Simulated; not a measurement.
# BiBa2As2, HSE06 with spin-orbit coupling: a self-consistent calculation at fixed positions

Program: an electronic-structure code (development build), plane waves with its own PAW datasets. The cell is a known structure type with other elements put in, at an estimated volume. It was generated, and needn't be a real material.

## Input

Lengths are in Å, energies in eV and positions fractional. Keys for the starting density, mixing and convergence are left out.

```yaml
crystal:
  lattice:
    - [-2.357656, 3.774037, 4.860034]
    - [4.715313, 0.0, 0.0]
    - [2.357656, 3.774037, -4.860034]
  atoms:
    - { symbol: Bi, position: [0.0, 0.0, 0.0] }
    - { symbol: Ba, position: [0.72021, 0.22021, 0.27979] }
    - { symbol: Ba, position: [0.27979, 0.77979, 0.72021] }
    - { symbol: As, position: [0.7016, 0.5, 0.7016] }
    - { symbol: As, position: [0.2984, 0.5, 0.2984] }
kpoints:
  mp_grid: { grid: [2, 3, 2], shift: [0, 0, 0] }
magnetization:
  noncollinear: true
  spin_orbit: true
scf:
  occupations: { method: fermi_dirac, width: 0.0133 }
hamiltonian:
  pseudopotentials: { kind: paw_fr }
  xc: hse06
basis:
  ecutwfc: 420
```

## Result

The hybrid ran on the mesh above. Its free energy and density were then corrected to a 3×4×3 mesh, by adding the change that a PBE run showed between the two meshes.

- Free energy: -34035.9607 eV per cell, -6807.1921 eV per atom (its zero depends on the PAW datasets)
- Valence electrons: 65
- k-points at the start of the run: 6
- Spin: spinor wavefunctions, with every site's spin moment under 0.01 μB

Electrons near each atom are the smooth valence density's integral over a sphere (radii in Å: Bi 1.40, Ba 1.40, As 1.40). The spheres may overlap, only waves up to 11 Å⁻¹ are summed, and the values aren't ionic charges.

| Atom | Electrons |
|---|---|
| Bi 1 | 12.83 |
| Ba 2 | 7.33 |
| Ba 3 | 7.33 |
| As 4 | 13.86 |
| As 5 | 13.86 |

Long-wave Fourier components of the smooth valence density, as its integral over the cell times exp(-iG·r), in electrons:

| h k l | d, Å | Re | Im |
|---|---|---|---|
| 0 0 1 | 5.962 | 1.76 | 0.00 |
| 1 0 0 | 5.962 | 1.76 | 0.00 |
| 1 0 -1 | 4.860 | 25.3 | 0.00 |
| 1 -1 -1 | 4.242 | -11.6 | 0.00 |
| 0 1 0 | 4.242 | -11.6 | 0.00 |
| 0 1 1 | 3.999 | 7.05 | 0.00 |
| 1 -1 0 | 3.999 | 7.05 | 0.00 |
| 1 0 1 | 3.774 | 0.48 | 0.00 |
| 0 1 -1 | 3.088 | 20.9 | 0.00 |
| 1 1 0 | 3.088 | 20.9 | 0.00 |
| 1 -1 -2 | 3.088 | 20.9 | 0.00 |
| 2 -1 -1 | 3.088 | 20.9 | 0.00 |
| 0 0 2 | 2.981 | -14.9 | 0.00 |
| 2 0 0 | 2.981 | -14.9 | 0.00 |

This state isn't known to be the ground state.
